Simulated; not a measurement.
# Fe2C2F6, a composed functional: a self-consistent calculation at fixed positions

Program: an electronic-structure code (development build), plane waves with its own PAW datasets. The cell is a known structure type with other elements put in, at an estimated volume. It was generated, and needn't be a real material.

## Input

Lengths are in Å, energies in eV and positions fractional. Keys for the starting density, mixing and convergence are left out.

```yaml
crystal:
  lattice:
    - [4.56194242, 0.0, 0.0]
    - [-2.28097121, 3.95075816, 0.0]
    - [-2.28097121, 1.31691971, 4.38014438]
  atoms:
    - { symbol: Fe, position: [0.0, 0.0, 0.0] }
    - { symbol: Fe, position: [0.5, 0.5, 0.5] }
    - { symbol: C, position: [0.25, 0.75, 0.75] }
    - { symbol: C, position: [0.75, 0.25, 0.25] }
    - { symbol: F, position: [0.5404, 0.75, 0.75] }
    - { symbol: F, position: [0.25, 0.0404, 0.75] }
    - { symbol: F, position: [0.9596, 0.4596, 0.75] }
    - { symbol: F, position: [0.4596, 0.25, 0.25] }
    - { symbol: F, position: [0.75, 0.9596, 0.25] }
    - { symbol: F, position: [0.0404, 0.5404, 0.25] }
kpoints:
  mp_grid: { grid: [5, 5, 4], shift: [0.5, 0.5, 0.0] }
magnetization:
  spin_polarized: false
scf:
  occupations: { method: fermi_dirac, width: 0.1386 }
  lower_state_search: "off"
hamiltonian:
  pseudopotentials: { kind: paw }
  xc: { exchange: r2scan, correlation: pbe }
basis:
  ecutwfc: 500
```

## Result

- Free energy: -14305.0627 eV per cell, -1430.5063 eV per atom (its zero depends on the PAW datasets)
- Energy extrapolated to zero smearing: -14304.8833 eV per cell
- Valence electrons: 82
- k-points at the start of the run: 33
- Spin: not polarised

Electrons near each atom are the smooth valence density's integral over a sphere (radii in Å: Fe 1.40, C 1.06, F 0.96). The spheres may overlap, only waves up to 11 Å⁻¹ are summed, and the values aren't ionic charges.

| Atom | Electrons |
|---|---|
| Fe 1 | 16.42 |
| Fe 2 | 16.42 |
| C 3 | 5.84 |
| C 4 | 5.84 |
| F 5 | 7.01 |
| F 6 | 7.01 |
| F 7 | 7.01 |
| F 8 | 7.01 |
| F 9 | 7.01 |
| F 10 | 7.01 |

Long-wave Fourier components of the smooth valence density, as its integral over the cell times exp(-iG·r), in electrons:

| h k l | d, Å | Re | Im |
|---|---|---|---|
| 0 1 1 | 3.386 | 13.9 | 0.00 |
| 1 0 -1 | 3.386 | 13.9 | 0.00 |
| 1 -1 0 | 3.386 | 13.9 | 0.00 |
| 1 -1 -2 | 2.526 | 28.7 | 0.00 |
| 0 1 -1 | 2.526 | 28.7 | 0.00 |
| 1 0 1 | 2.526 | 28.7 | 0.00 |
| 1 1 0 | 2.281 | 10.4 | 0.00 |
| 1 -2 -1 | 2.281 | 10.4 | 0.00 |
| 2 -1 -1 | 2.281 | 10.4 | 0.00 |
| 0 0 2 | 2.190 | -9.10 | 0.00 |
| 1 1 1 | 2.023 | 19.5 | 0.00 |
| 2 -1 -2 | 2.023 | 19.5 | 0.00 |
| 1 1 -1 | 2.023 | -19.5 | 0.00 |
| 1 -2 0 | 2.023 | 19.5 | 0.00 |

This state isn't known to be the ground state.
